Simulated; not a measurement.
# BaTiO3, ωPBEh: a self-consistent calculation at fixed positions

Program: an electronic-structure code (development build), plane waves with its own PAW datasets. The cell is strained, with displaced atoms. It was generated, and needn't be a real material.

## Input

Lengths are in Å, energies in eV and positions fractional. Keys for the starting density, mixing and convergence are left out.

```yaml
crystal:
  lattice:
    - [4.079017, -0.023957, 0.009936]
    - [-0.013638, 4.063245, 0.017057]
    - [0.020194, 0.02723, 4.018558]
  atoms:
    - { symbol: Ba, position: [0.010357, 0.024878, 0.00764] }
    - { symbol: Ti, position: [0.488249, 0.454874, 0.486274], spin: 1.0 }
    - { symbol: O, position: [0.510727, 0.479123, 0.990001] }
    - { symbol: O, position: [0.030923, 0.513857, 0.529806] }
    - { symbol: O, position: [0.528984, 0.01006, 0.553165] }
kpoints:
  mp_grid: { grid: [3, 3, 3], shift: [0, 0, 0] }
magnetization:
  spin_polarized: true
scf:
  occupations: { method: gaussian, width: 0.132 }
hamiltonian:
  pseudopotentials: { kind: paw }
  xc: wpbeh
basis:
  ecutwfc: 420
```

## Result

The hybrid ran on the mesh above. Its free energy and density were then corrected to a 5×5×5 mesh, by adding the change that a PBE run showed between the two meshes.

- Free energy: -10160.5517 eV per cell, -2032.1103 eV per atom (its zero depends on the PAW datasets)
- Valence electrons: 40
- k-points at the start of the run: 14
- Spin: collinear, with every site's spin moment under 0.01 μB

Electrons near each atom are the smooth valence density's integral over a sphere (radii in Å: Ba 1.40, Ti 1.40, O 0.95). The spheres may overlap, only waves up to 11 Å⁻¹ are summed, and the values aren't ionic charges.

| Atom | Electrons |
|---|---|
| Ba 1 | 7.41 |
| Ti 2 | 11.68 |
| O 3 | 5.73 |
| O 4 | 5.72 |
| O 5 | 5.74 |

Long-wave Fourier components of the smooth valence density, as its integral over the cell times exp(-iG·r), in electrons:

| h k l | d, Å | Re | Im |
|---|---|---|---|
| 1 0 0 | 4.079 | -8.50 | -0.73 |
| 0 1 0 | 4.063 | -8.20 | -3.84 |
| 0 0 1 | 4.018 | -8.08 | 2.03 |
| 1 -1 0 | 2.892 | 5.42 | -1.02 |
| 1 0 1 | 2.873 | 5.20 | 0.26 |
| 0 1 1 | 2.873 | 5.30 | 1.54 |
| 1 1 0 | 2.865 | 5.35 | 4.36 |
| 1 0 -1 | 2.852 | 5.47 | 1.16 |
| 0 1 -1 | 2.841 | 5.45 | 0.00 |
| 1 -1 -1 | 2.350 | 7.35 | 2.06 |
| 1 1 1 | 2.347 | 6.76 | -6.26 |
| 1 -1 1 | 2.345 | 6.80 | -2.43 |
| 1 1 -1 | 2.319 | 7.29 | -1.88 |
| 2 0 0 | 2.039 | 14.7 | -2.17 |

This state isn't known to be the ground state. A hybrid can settle in a wrong state on a partly filled d or f shell, so these values are doubtful.
